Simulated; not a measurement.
# Ni4As8, a composed functional: a self-consistent calculation at fixed positions

Program: an electronic-structure code (development build), plane waves with its own PAW datasets. The cell is a known structure type with other elements put in, at an estimated volume. It was generated, and needn't be a real material.

## Input

Lengths are in Å, energies in eV and positions fractional. Keys for the starting density, mixing and convergence are left out.

```yaml
crystal:
  lattice:
    - [5.8857265, 0.0, 0.0]
    - [0.0, 5.8857265, 0.0]
    - [0.0, 0.0, 5.8857265]
  atoms:
    - { symbol: Ni, position: [0.0, 0.0, 0.0] }
    - { symbol: Ni, position: [0.5, 0.0, 0.5] }
    - { symbol: Ni, position: [0.5, 0.5, 0.0] }
    - { symbol: Ni, position: [0.0, 0.5, 0.5] }
    - { symbol: As, position: [0.383, 0.383, 0.383] }
    - { symbol: As, position: [0.117, 0.617, 0.883] }
    - { symbol: As, position: [0.883, 0.117, 0.617] }
    - { symbol: As, position: [0.617, 0.883, 0.117] }
    - { symbol: As, position: [0.617, 0.617, 0.617] }
    - { symbol: As, position: [0.883, 0.383, 0.117] }
    - { symbol: As, position: [0.117, 0.883, 0.383] }
    - { symbol: As, position: [0.383, 0.117, 0.883] }
kpoints:
  mp_grid: { grid: [3, 3, 3], shift: [0.5, 0.5, 0.5] }
magnetization:
  spin_polarized: false
scf:
  occupations: { method: fermi_dirac, width: 0.025 }
  lower_state_search: "off"
hamiltonian:
  pseudopotentials: { kind: paw }
  xc:
    exchange: { pbe: { weight: 1.0, kappa: 0.759, mu: 0.2645 } }
    correlation: pbe
basis:
  ecutwfc: 420
```

## Result

- Free energy: -62443.8942 eV per cell, -5203.6578 eV per atom (its zero depends on the PAW datasets)
- Energy extrapolated to zero smearing: -62443.8914 eV per cell
- Valence electrons: 192
- k-points at the start of the run: 4
- Spin: not polarised

Electrons near each atom are the smooth valence density's integral over a sphere (radii in Å: Ni 1.38, As 1.40). The spheres may overlap, only waves up to 11 Å⁻¹ are summed, and the values aren't ionic charges.

| Atom | Electrons |
|---|---|
| Ni 1 | 17.83 |
| Ni 2 | 17.83 |
| Ni 3 | 17.83 |
| Ni 4 | 17.83 |
| As 5 | 14.08 |
| As 6 | 14.08 |
| As 7 | 14.08 |
| As 8 | 14.08 |
| As 9 | 14.08 |
| As 10 | 14.08 |
| As 11 | 14.08 |
| As 12 | 14.08 |

Long-wave Fourier components of the smooth valence density, as the integral over the cell of the density times exp(-iG·r), in electrons:

| h k l | d, Å | Re | Im |
|---|---|---|---|
| 1 1 1 | 3.398 | 22.3 | 0.00 |
| 1 1 -1 | 3.398 | 22.3 | 0.00 |
| 1 -1 1 | 3.398 | 22.3 | 0.00 |
| 1 -1 -1 | 3.398 | 22.3 | 0.00 |
| 0 0 2 | 2.943 | 61.9 | 0.00 |
| 0 2 0 | 2.943 | 61.9 | 0.00 |
| 2 0 0 | 2.943 | 61.9 | 0.00 |
| 0 2 1 | 2.632 | 48.7 | 0.00 |
| 0 2 -1 | 2.632 | -48.7 | 0.00 |
| 1 0 2 | 2.632 | 48.7 | 0.00 |
| 1 0 -2 | 2.632 | -48.7 | 0.00 |
| 2 1 0 | 2.632 | 48.7 | 0.00 |
| 2 -1 0 | 2.632 | -48.7 | 0.00 |
| 1 1 2 | 2.403 | -33.6 | 0.00 |

This state isn't known to be the ground state. Spin polarisation was switched off, and a magnetic state may lie much lower.
